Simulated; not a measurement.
# La2I2O8, PBE: a self-consistent calculation at fixed positions

Program: an electronic-structure code (development build), plane waves with its own PAW datasets. The cell is a known structure type with other elements put in, then strained and with its atoms displaced. It was generated, and needn't be a real material.

## Input

Lengths are in Å, energies in eV and positions fractional. Keys for the starting density, mixing and convergence are left out.

```yaml
crystal:
  lattice:
    - [-4.189046, 4.055337, 3.774509]
    - [4.25021, -4.137212, 3.937433]
    - [4.049154, 3.99732, -3.867767]
  atoms:
    - { symbol: La, position: [0.875953, 0.124461, 0.759077] }
    - { symbol: La, position: [0.118195, 0.876528, 0.235277] }
    - { symbol: I, position: [0.622977, 0.370571, 0.250332] }
    - { symbol: I, position: [0.367823, 0.619018, 0.74133] }
    - { symbol: O, position: [0.625627, 0.215351, 0.417554] }
    - { symbol: O, position: [0.209418, 0.271468, 0.567048] }
    - { symbol: O, position: [0.270209, 0.198998, 0.077371] }
    - { symbol: O, position: [0.212301, 0.633531, 0.926033] }
    - { symbol: O, position: [0.372752, 0.793299, 0.575242] }
    - { symbol: O, position: [0.803823, 0.371645, 0.078275] }
    - { symbol: O, position: [0.71079, 0.796415, 0.933686] }
    - { symbol: O, position: [0.790003, 0.713049, 0.424376] }
kpoints:
  mp_grid: { grid: [3, 3, 3], shift: [0.0, 0.0, 0.5] }
magnetization:
  spin_polarized: false
scf:
  occupations: { method: fermi_dirac }
  lower_state_search: "off"
hamiltonian:
  pseudopotentials: { kind: paw }
  xc: pbe
basis:
  ecutwfc: 420
```

## Result

- Free energy: -32060.8242 eV per cell, -2671.7353 eV per atom (its zero depends on the PAW datasets)
- Energy extrapolated to zero smearing: -32060.8227 eV per cell
- Valence electrons: 104
- k-points at the start of the run: 14
- Spin: not polarised

Electrons near each atom are the smooth valence density's integral over a sphere (radii in Å: La 1.40, I 1.40, O 0.95). The spheres may overlap, only waves up to 11 Å⁻¹ are summed, and the values aren't ionic charges.

| Atom | Electrons |
|---|---|
| La 1 | 7.92 |
| La 2 | 7.93 |
| I 3 | 15.74 |
| I 4 | 15.66 |
| O 5 | 5.72 |
| O 6 | 5.59 |
| O 7 | 5.65 |
| O 8 | 5.63 |
| O 9 | 5.64 |
| O 10 | 5.60 |
| O 11 | 5.67 |
| O 12 | 5.60 |

Long-wave Fourier components of the smooth valence density, as its integral over the cell times exp(-iG·r), in electrons:

| h k l | d, Å | Re | Im |
|---|---|---|---|
| 1 -1 0 | 5.877 | 0.54 | 0.02 |
| 0 1 0 | 5.692 | -12.6 | -0.71 |
| 0 0 1 | 5.680 | 0.43 | -1.01 |
| 0 1 -1 | 5.629 | 14.8 | 0.44 |
| 1 0 -1 | 5.603 | -11.5 | 0.53 |
| 1 0 0 | 5.508 | -12.3 | -0.74 |
| 1 -1 -1 | 4.147 | 44.3 | 0.85 |
| 1 -1 1 | 4.024 | -44.8 | 0.02 |
| 1 1 -1 | 3.855 | 0.71 | -0.81 |
| 1 -2 0 | 3.397 | 22.0 | 0.03 |
| 1 -2 1 | 3.349 | 17.7 | -1.38 |
| 2 -1 -1 | 3.332 | -20.6 | -0.04 |
| 0 1 1 | 3.294 | -18.6 | -0.04 |
| 1 0 -2 | 3.284 | 20.9 | 0.11 |

This state isn't known to be the ground state.
